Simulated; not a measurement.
# O7Be4TeCo, a composed functional: a self-consistent calculation at fixed positions

Program: an electronic-structure code (development build), plane waves with its own PAW datasets. The cell is a crystal's, with a point defect. It was generated, and needn't be a real material.

## Input

Lengths are in Å, energies in eV and positions fractional. Keys for the starting density, mixing and convergence are left out.

```yaml
crystal:
  lattice:
    - [-0.004268, 3.943205, 4.00415]
    - [3.919574, 0.034543, 3.965339]
    - [3.920754, 3.905574, 0.033363]
  atoms:
    - { symbol: O, position: [0.746625, 0.749344, 0.755277] }
    - { symbol: O, position: [0.745884, 0.255248, 0.246776] }
    - { symbol: O, position: [0.742331, 0.255838, 0.740706] }
    - { symbol: O, position: [0.245286, 0.747374, 0.750713] }
    - { symbol: O, position: [0.258867, 0.749377, 0.249076] }
    - { symbol: O, position: [0.743232, 0.744794, 0.259615] }
    - { symbol: O, position: [0.26106, 0.254152, 0.73476] }
    - { symbol: Be, position: [0.617035, 0.631097, 0.629979] }
    - { symbol: Be, position: [0.122772, 0.625292, 0.625185] }
    - { symbol: Be, position: [0.631489, 0.629296, 0.114372] }
    - { symbol: Be, position: [0.631988, 0.109799, 0.634666] }
    - { symbol: Te, position: [0.998876, 0.998127, 0.00302] }
    - { symbol: Co, position: [0.289936, 0.360953, 0.232417] }
kpoints:
  mp_grid: { grid: [4, 4, 4], shift: [0.0, 0.0, 0.0] }
magnetization:
  spin_polarized: false
scf:
  occupations: { method: cold, width: 0.0159 }
  lower_state_search: "off"
hamiltonian:
  pseudopotentials: { kind: paw }
  xc: { exchange: r2scan, correlation: pbe }
basis:
  ecutwfc: 500
```

## Result

- Free energy: -16483.8758 eV per cell, -1267.9904 eV per atom (its zero depends on the PAW datasets)
- Energy extrapolated to zero smearing: -16483.8757 eV per cell
- Valence electrons: 83
- k-points at the start of the run: 36
- Spin: not polarised

Electrons near each atom are the smooth valence density's integral over a sphere (radii in Å: O 0.95, Be 1.31, Te 1.40, Co 1.39). The spheres may overlap, only waves up to 11 Å⁻¹ are summed, and the values aren't ionic charges.

| Atom | Electrons |
|---|---|
| O 1 | 5.95 |
| O 2 | 5.86 |
| O 3 | 5.85 |
| O 4 | 5.87 |
| O 5 | 5.88 |
| O 6 | 5.85 |
| O 7 | 5.83 |
| Be 8 | 3.77 |
| Be 9 | 3.74 |
| Be 10 | 3.98 |
| Be 11 | 3.92 |
| Te 12 | 14.75 |
| Co 13 | 16.08 |

Long-wave Fourier components of the smooth valence density, as its integral over the cell times exp(-iG·r), in electrons:

| h k l | d, Å | Re | Im |
|---|---|---|---|
| 1 0 0 | 4.571 | 5.63 | -7.19 |
| 1 1 1 | 4.565 | 20.5 | 3.00 |
| 0 0 1 | 4.514 | 11.4 | -7.83 |
| 0 1 0 | 4.512 | 0.33 | -4.19 |
| 1 1 0 | 3.968 | 7.96 | 11.6 |
| 0 1 1 | 3.922 | 4.37 | 8.26 |
| 1 0 1 | 3.907 | 2.17 | 2.01 |
| 2 1 1 | 2.810 | 10.0 | -10.3 |
| 1 0 -1 | 2.791 | 15.7 | -3.97 |
| 1 2 1 | 2.787 | 4.66 | -12.4 |
| 1 -1 0 | 2.769 | 15.2 | 4.81 |
| 1 1 2 | 2.767 | 13.3 | -8.98 |
| 0 1 -1 | 2.759 | 12.6 | -7.97 |
| 2 1 0 | 2.400 | 19.1 | 0.62 |

This state isn't known to be the ground state.
